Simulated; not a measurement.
# Hg4I3Se, a composed functional: a self-consistent calculation at fixed positions

Program: an electronic-structure code (development build), plane waves with its own PAW datasets. The cell is a crystal's, with a point defect. It was generated, and needn't be a real material.

## Input

Lengths are in Å, energies in eV and positions fractional. Keys for the starting density, mixing and convergence are left out.

```yaml
crystal:
  lattice:
    - [-2.365259, 2.517828, 5.68858]
    - [4.710173, -0.004948, -0.006525]
    - [2.355363, 6.842582, -5.391512]
  atoms:
    - { symbol: Hg, position: [0.150179, 0.112636, 0.952248] }
    - { symbol: Hg, position: [0.65155, 0.116589, 0.448782] }
    - { symbol: Hg, position: [0.338169, 0.90462, 0.537821] }
    - { symbol: Hg, position: [0.847167, 0.881246, 0.056202] }
    - { symbol: I, position: [0.004697, 0.318451, 0.307635] }
    - { symbol: I, position: [0.520924, 0.344794, 0.839236] }
    - { symbol: I, position: [0.469804, 0.638503, 0.179642] }
    - { symbol: Se, position: [0.987203, 0.643665, 0.679431] }
kpoints:
  mp_grid: { grid: [3, 4, 2], shift: [0.0, 0.0, 0.5] }
magnetization:
  spin_polarized: false
scf:
  occupations: { method: fermi_dirac }
  lower_state_search: "off"
hamiltonian:
  pseudopotentials: { kind: paw }
  xc: { exchange: r2scan, correlation: pbesol }
basis:
  ecutwfc: 500
```

## Result

- Free energy: -83464.4451 eV per cell, -10433.0556 eV per atom (its zero depends on the PAW datasets)
- Energy extrapolated to zero smearing: -83464.3558 eV per cell
- Valence electrons: 147
- k-points at the start of the run: 12
- Spin: not polarised

Electrons near each atom are the smooth valence density's integral over a sphere (radii in Å: Hg 1.40, I 1.40, Se 1.40). The spheres may overlap, only waves up to 11 Å⁻¹ are summed, and the values aren't ionic charges.

| Atom | Electrons |
|---|---|
| Hg 1 | 18.76 |
| Hg 2 | 18.76 |
| Hg 3 | 18.75 |
| Hg 4 | 18.77 |
| I 5 | 15.13 |
| I 6 | 15.10 |
| I 7 | 15.13 |
| Se 8 | 14.80 |

Long-wave Fourier components of the smooth valence density, as its integral over the cell times exp(-iG·r), in electrons:

| h k l | d, Å | Re | Im |
|---|---|---|---|
| 0 0 1 | 8.440 | 2.51 | -4.32 |
| 1 0 0 | 6.023 | 1.02 | -0.57 |
| 1 0 -1 | 5.603 | 1.08 | -0.30 |
| 1 0 1 | 4.413 | 22.0 | 1.20 |
| 1 -1 -1 | 4.346 | 22.3 | 3.69 |
| 0 1 0 | 4.338 | 19.0 | -3.44 |
| 0 0 2 | 4.220 | 19.4 | 0.90 |
| 1 -1 0 | 4.160 | 0.67 | -2.57 |
| 0 1 1 | 4.150 | -4.41 | -2.13 |
| 1 0 -2 | 3.946 | -3.80 | 3.65 |
| 1 -1 -2 | 3.623 | -0.58 | -5.59 |
| 0 1 -1 | 3.620 | -1.97 | 1.80 |
| 1 -1 1 | 3.321 | 97.8 | -0.27 |
| 0 1 2 | 3.314 | 97.0 | 2.37 |

This state isn't known to be the ground state.
